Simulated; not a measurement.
# RbZn5, PBE: a self-consistent calculation at fixed positions

Program: an electronic-structure code (development build), plane waves with its own PAW datasets. The cell is a known structure type with other elements put in, at an estimated volume. It was generated, and needn't be a real material.

## Input

Lengths are in Å, energies in eV and positions fractional. Keys for the starting density, mixing and convergence are left out.

```yaml
crystal:
  lattice:
    - [2.850414, 4.937059, 0.0]
    - [-2.850414, 4.937059, 0.0]
    - [0.0, 0.0, 4.478924]
  atoms:
    - { symbol: Rb, position: [0.0, 0.0, 0.0] }
    - { symbol: Zn, position: [0.5, 0.5, 0.5] }
    - { symbol: Zn, position: [0.5, 0.0, 0.5] }
    - { symbol: Zn, position: [0.0, 0.5, 0.5] }
    - { symbol: Zn, position: [0.3333, 0.3334, 0.0] }
    - { symbol: Zn, position: [0.6666, 0.6667, 0.0] }
kpoints:
  mp_grid: { grid: [4, 4, 4], shift: [0.0, 0.0, 0.0] }
magnetization:
  spin_polarized: false
scf:
  occupations: { method: gaussian, width: 0.0115 }
  lower_state_search: "off"
hamiltonian:
  pseudopotentials: { kind: paw }
  xc: pbe
basis:
  ecutwfc: 420
```

## Result

- Free energy: -19861.9892 eV per cell, -3310.3315 eV per atom (its zero depends on the PAW datasets)
- Energy extrapolated to zero smearing: -19861.9890 eV per cell
- Valence electrons: 69
- k-points at the start of the run: 21
- Spin: not polarised

Electrons near each atom are the smooth valence density's integral over a sphere (radii in Å: Rb 1.40, Zn 1.40). The spheres may overlap, only waves up to 11 Å⁻¹ are summed, and the values aren't ionic charges.

| Atom | Electrons |
|---|---|
| Rb 1 | 7.60 |
| Zn 2 | 11.07 |
| Zn 3 | 11.07 |
| Zn 4 | 11.07 |
| Zn 5 | 11.08 |
| Zn 6 | 11.08 |

Long-wave Fourier components of the smooth valence density, as its integral over the cell times exp(-iG·r), in electrons:

| h k l | d, Å | Re | Im |
|---|---|---|---|
| 0 1 0 | 4.937 | -14.2 | 0.00 |
| 1 0 0 | 4.937 | -14.2 | 0.00 |
| 1 1 0 | 4.937 | -14.2 | 0.00 |
| 0 0 1 | 4.479 | -3.88 | 0.00 |
| 0 1 1 | 3.317 | 4.70 | 0.00 |
| 0 1 -1 | 3.317 | 4.70 | 0.00 |
| 1 0 1 | 3.317 | 4.70 | 0.00 |
| 1 0 -1 | 3.317 | 4.70 | 0.00 |
| 1 1 1 | 3.317 | 4.71 | 0.00 |
| 1 1 -1 | 3.317 | 4.71 | 0.00 |
| 1 -1 0 | 2.850 | 12.1 | 0.01 |
| 1 2 0 | 2.850 | 12.1 | -0.01 |
| 2 1 0 | 2.850 | 12.1 | 0.01 |
| 0 2 0 | 2.469 | 18.0 | 0.00 |

This state isn't known to be the ground state.
